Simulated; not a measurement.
# K3Cl6Sc, a composed functional: a self-consistent calculation at fixed positions

Program: an electronic-structure code (development build), plane waves with its own PAW datasets. The cell is disordered. It was generated, and needn't be a real material.

## Input

Lengths are in Å, energies in eV and positions fractional. Keys for the starting density, mixing and convergence are left out.

```yaml
crystal:
  lattice:
    - [6.336208, 0.606176, -0.539638]
    - [0.779225, 6.856237, -0.837786]
    - [0.629194, -1.328808, 6.909568]
  atoms:
    - { symbol: K, position: [0.559781, 0.853096, 0.206027] }
    - { symbol: K, position: [0.332596, 0.562657, 0.512577] }
    - { symbol: K, position: [0.992946, 0.153736, 0.387164] }
    - { symbol: Cl, position: [0.612661, 0.285772, 0.128874] }
    - { symbol: Cl, position: [0.158252, 0.360019, 0.805949] }
    - { symbol: Cl, position: [0.925206, 0.446849, 0.111965] }
    - { symbol: Cl, position: [0.82647, 0.638473, 0.501418] }
    - { symbol: Cl, position: [0.004235, 0.973419, 0.751404] }
    - { symbol: Cl, position: [0.618515, 0.440402, 0.84861] }
    - { symbol: Sc, position: [0.533307, 0.014255, 0.746022] }
kpoints:
  mp_grid: { grid: [3, 3, 3], shift: [0.0, 0.5, 0.5] }
magnetization:
  spin_polarized: false
scf:
  occupations: { method: fermi_dirac, width: 0.0131 }
  lower_state_search: "off"
hamiltonian:
  pseudopotentials: { kind: paw }
  xc: { exchange: r2scan, correlation: pbesol }
basis:
  ecutwfc: 500
```

## Result

- Free energy: -13310.6104 eV per cell, -1331.0610 eV per atom (its zero depends on the PAW datasets)
- Energy extrapolated to zero smearing: -13310.6103 eV per cell
- Valence electrons: 80
- k-points at the start of the run: 14
- Spin: not polarised

Electrons near each atom are the smooth valence density's integral over a sphere (radii in Å: K 1.40, Cl 1.28, Sc 1.40). The spheres may overlap, only waves up to 11 Å⁻¹ are summed, and the values aren't ionic charges.

| Atom | Electrons |
|---|---|
| K 1 | 7.82 |
| K 2 | 7.84 |
| K 3 | 7.82 |
| Cl 4 | 6.26 |
| Cl 5 | 6.18 |
| Cl 6 | 6.23 |
| Cl 7 | 6.23 |
| Cl 8 | 6.22 |
| Cl 9 | 6.27 |
| Sc 10 | 9.07 |

Long-wave Fourier components of the smooth valence density, as its integral over the cell times exp(-iG·r), in electrons:

| h k l | d, Å | Re | Im |
|---|---|---|---|
| 0 0 1 | 6.743 | -3.00 | 6.44 |
| 0 1 0 | 6.481 | -4.00 | -7.60 |
| 1 0 0 | 6.229 | -3.46 | 9.51 |
| 0 1 -1 | 5.575 | -3.00 | -13.0 |
| 1 1 0 | 5.088 | -3.90 | -4.65 |
| 1 0 1 | 4.705 | 0.69 | 4.53 |
| 1 1 -1 | 4.491 | 6.08 | -0.70 |
| 1 0 -1 | 4.456 | -12.7 | 7.76 |
| 0 1 1 | 4.102 | 0.66 | -4.68 |
| 1 -1 0 | 4.064 | -1.55 | 8.05 |
| 1 -1 1 | 3.884 | -4.10 | -3.47 |
| 1 1 1 | 3.736 | -11.4 | -1.83 |
| 0 1 -2 | 3.440 | -23.5 | 2.52 |
| 0 0 2 | 3.372 | -9.32 | -0.54 |

This state isn't known to be the ground state.
